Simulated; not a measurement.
# Au4Pb2As4, a composed functional: a self-consistent calculation at fixed positions

Program: an electronic-structure code (development build), plane waves with its own PAW datasets. The cell is a known structure type with other elements put in, at an estimated volume, with no exact symmetry. It was generated, and needn't be a real material.

## Input

Lengths are in Å, energies in eV and positions fractional. Keys for the starting density, mixing and convergence are left out.

```yaml
crystal:
  lattice:
    - [3.207014, -0.01371703, -0.02834582]
    - [1.6276045, -5.74331595, -0.05483468]
    - [0.09825506, -0.08022841, -11.15801484]
  atoms:
    - { symbol: Au, position: [0.240945, 0.551933, 0.751778] }
    - { symbol: Au, position: [0.769053, 0.456151, 0.243981] }
    - { symbol: Au, position: [0.99482, 0.003, 0.995821] }
    - { symbol: Au, position: [0.006785, 0.990354, 0.502963] }
    - { symbol: Pb, position: [0.468576, 0.047045, 0.753846] }
    - { symbol: Pb, position: [0.510202, 0.953257, 0.251464] }
    - { symbol: As, position: [0.200223, 0.609924, 0.95348] }
    - { symbol: As, position: [0.779384, 0.414462, 0.458842] }
    - { symbol: As, position: [0.781715, 0.39679, 0.047766] }
    - { symbol: As, position: [0.217613, 0.592801, 0.537837] }
kpoints:
  mp_grid: { grid: [6, 3, 2], shift: [0.5, 0.0, 0.5] }
magnetization:
  spin_polarized: false
scf:
  occupations: { method: fermi_dirac, width: 0.0125 }
  lower_state_search: "off"
hamiltonian:
  pseudopotentials: { kind: paw }
  xc: { exchange: b88, correlation: lyp }
basis:
  ecutwfc: 420
```

## Result

- Free energy: -96035.7628 eV per cell, -9603.5763 eV per atom (its zero depends on the PAW datasets)
- Energy extrapolated to zero smearing: -96035.7616 eV per cell
- Valence electrons: 164
- k-points at the start of the run: 18
- Spin: not polarised

Electrons near each atom are the smooth valence density's integral over a sphere (radii in Å: Au 1.40, Pb 1.40, As 1.40). The spheres may overlap, only waves up to 11 Å⁻¹ are summed, and the values aren't ionic charges.

| Atom | Electrons |
|---|---|
| Au 1 | 18.10 |
| Au 2 | 18.15 |
| Au 3 | 18.10 |
| Au 4 | 18.02 |
| Pb 5 | 12.02 |
| Pb 6 | 12.01 |
| As 7 | 14.89 |
| As 8 | 15.03 |
| As 9 | 14.93 |
| As 10 | 15.16 |

Long-wave Fourier components of the smooth valence density, as its integral over the cell times exp(-iG·r), in electrons:

| h k l | d, Å | Re | Im |
|---|---|---|---|
| 0 0 1 | 11.156 | 0.72 | 0.43 |
| 0 1 0 | 5.736 | -19.6 | 2.41 |
| 0 0 2 | 5.578 | 22.1 | 0.44 |
| 0 1 1 | 5.131 | -9.80 | -0.17 |
| 0 1 -1 | 5.072 | 12.2 | -2.95 |
| 0 1 2 | 4.027 | 2.55 | 2.18 |
| 0 1 -2 | 3.971 | 7.40 | -0.53 |
| 0 0 3 | 3.719 | -4.82 | 1.09 |
| 0 1 3 | 3.141 | -10.7 | 1.76 |
| 0 1 -3 | 3.100 | 18.6 | -3.11 |
| 1 1 0 | 3.095 | 29.6 | -0.70 |
| 1 0 0 | 3.082 | 20.1 | -0.87 |
| 1 1 1 | 2.998 | -34.5 | 1.44 |
| 1 0 1 | 2.980 | 36.7 | 1.64 |

This state isn't known to be the ground state.
